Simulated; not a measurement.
# KF3Cu, a composed functional: a self-consistent calculation at fixed positions

Program: an electronic-structure code (development build), plane waves with its own PAW datasets. The cell is a known structure type with other elements put in, at an estimated volume. It was generated, and needn't be a real material.

## Input

Lengths are in Å, energies in eV and positions fractional. Keys for the starting density, mixing and convergence are left out.

```yaml
crystal:
  lattice:
    - [4.128272, 0.0, 0.0]
    - [0.0, 4.128272, 0.0]
    - [0.0, 0.0, 4.128272]
  atoms:
    - { symbol: K, position: [0.0, 0.0, 0.0] }
    - { symbol: F, position: [0.0, 0.5, 0.5] }
    - { symbol: F, position: [0.5, 0.0, 0.5] }
    - { symbol: F, position: [0.5, 0.5, 0.0] }
    - { symbol: Cu, position: [0.5, 0.5, 0.5], spin: 1.0 }
kpoints:
  mp_grid: { grid: [4, 4, 4], shift: [0, 0, 0] }
magnetization:
  spin_polarized: true
scf:
  occupations: { method: fermi_dirac }
hamiltonian:
  pseudopotentials: { kind: paw }
  xc: { exchange: pbesol, correlation: pbesol, exx: { coeff: 0.446 } }
basis:
  ecutwfc: 420
```

## Result

- Free energy: -10551.8509 eV per cell, -2110.3702 eV per atom (its zero depends on the PAW datasets)
- Energy extrapolated to zero smearing: -10551.8509 eV per cell
- Valence electrons: 49
- k-points at the start of the run: 10
- Spin: collinear
- Total spin moment of the cell: about 1.0 μB

Electrons near each atom are the smooth valence density's integral over a sphere (radii in Å: K 1.40, F 0.96, Cu 1.40). The spheres may overlap, only waves up to 11 Å⁻¹ are summed, and the values aren't ionic charges. The spin moments are the program's own, from other spheres that don't overlap.

| Atom | Electrons | Spin moment, μB |
|---|---|---|
| K 1 | 7.82 | 0.00 |
| F 2 | 6.77 | 0.01 |
| F 3 | 6.76 | 0.05 |
| F 4 | 6.77 | 0.01 |
| Cu 5 | 18.29 | 0.92 |

Long-wave Fourier components of the smooth valence density, as the integral over the cell of the density times exp(-iG·r), in electrons:

| h k l | d, Å | Re | Im |
|---|---|---|---|
| 0 0 1 | 4.128 | -15.9 | 0.00 |
| 0 1 0 | 4.128 | -16.0 | 0.00 |
| 1 0 0 | 4.128 | -15.9 | 0.00 |
| 0 1 1 | 2.919 | 13.6 | 0.00 |
| 0 1 -1 | 2.919 | 13.6 | 0.00 |
| 1 0 1 | 2.919 | 13.5 | 0.00 |
| 1 0 -1 | 2.919 | 13.5 | 0.00 |
| 1 1 0 | 2.919 | 13.6 | 0.00 |
| 1 -1 0 | 2.919 | 13.6 | 0.00 |
| 1 1 1 | 2.384 | 5.38 | 0.00 |
| 1 1 -1 | 2.384 | 5.38 | 0.00 |
| 1 -1 1 | 2.384 | 5.38 | 0.00 |
| 1 -1 -1 | 2.384 | 5.38 | 0.00 |
| 0 0 2 | 2.064 | 27.2 | 0.00 |

A later search on this cell and these settings reached a state 15 meV per atom lower, so the state above isn't the ground state.
